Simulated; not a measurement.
# S2Ag4, PBE: a self-consistent calculation at fixed positions

Program: an electronic-structure code (development build), plane waves with its own PAW datasets. The cell is a known structure type with other elements put in, at an estimated volume. It was generated, and needn't be a real material.

## Input

Lengths are in Å, energies in eV and positions fractional. Keys for the starting density, mixing and convergence are left out.

```yaml
crystal:
  lattice:
    - [5.1102, 0.0, 0.0]
    - [0.0, 5.1102, 0.0]
    - [0.0, 0.0, 5.1102]
  atoms:
    - { symbol: S, position: [0.0, 0.0, 0.0] }
    - { symbol: S, position: [0.5, 0.5, 0.5] }
    - { symbol: Ag, position: [0.25, 0.25, 0.25] }
    - { symbol: Ag, position: [0.25, 0.75, 0.75] }
    - { symbol: Ag, position: [0.75, 0.75, 0.25] }
    - { symbol: Ag, position: [0.75, 0.25, 0.75] }
kpoints:
  mp_grid: { grid: [4, 4, 4], shift: [0.5, 0.5, 0.5] }
magnetization:
  spin_polarized: false
scf:
  occupations: { method: methfessel_paxton, width: 0.0168 }
  lower_state_search: "off"
hamiltonian:
  pseudopotentials: { kind: paw }
  xc: pbe
basis:
  ecutwfc: 420
```

## Result

- Free energy: -32165.7625 eV per cell, -5360.9604 eV per atom (its zero depends on the PAW datasets)
- Energy extrapolated to zero smearing: -32165.7625 eV per cell
- Valence electrons: 88
- k-points at the start of the run: 4
- Spin: not polarised

Electrons near each atom are the smooth valence density's integral over a sphere (radii in Å: S 1.32, Ag 1.40). The spheres may overlap, only waves up to 11 Å⁻¹ are summed, and the values aren't ionic charges.

| Atom | Electrons |
|---|---|
| S 1 | 5.94 |
| S 2 | 5.94 |
| Ag 3 | 18.32 |
| Ag 4 | 18.32 |
| Ag 5 | 18.32 |
| Ag 6 | 18.32 |

Long-wave Fourier components of the smooth valence density, as the integral over the cell of the density times exp(-iG·r), in electrons:

| h k l | d, Å | Re | Im |
|---|---|---|---|
| 0 1 1 | 3.614 | 6.80 | 0.00 |
| 0 1 -1 | 3.614 | 6.80 | 0.00 |
| 1 0 1 | 3.614 | 6.80 | 0.00 |
| 1 0 -1 | 3.614 | 6.80 | 0.00 |
| 1 1 0 | 3.614 | 6.80 | 0.00 |
| 1 -1 0 | 3.614 | 6.80 | 0.00 |
| 1 1 1 | 2.950 | 0.00 | 49.9 |
| 1 1 -1 | 2.950 | 0.00 | -49.9 |
| 1 -1 1 | 2.950 | 0.00 | -49.9 |
| 1 -1 -1 | 2.950 | 0.00 | 49.9 |
| 0 0 2 | 2.555 | -40.5 | 0.00 |
| 0 2 0 | 2.555 | -40.5 | 0.00 |
| 2 0 0 | 2.555 | -40.5 | 0.00 |
| 1 1 2 | 2.086 | 1.94 | 0.00 |

This state isn't known to be the ground state.
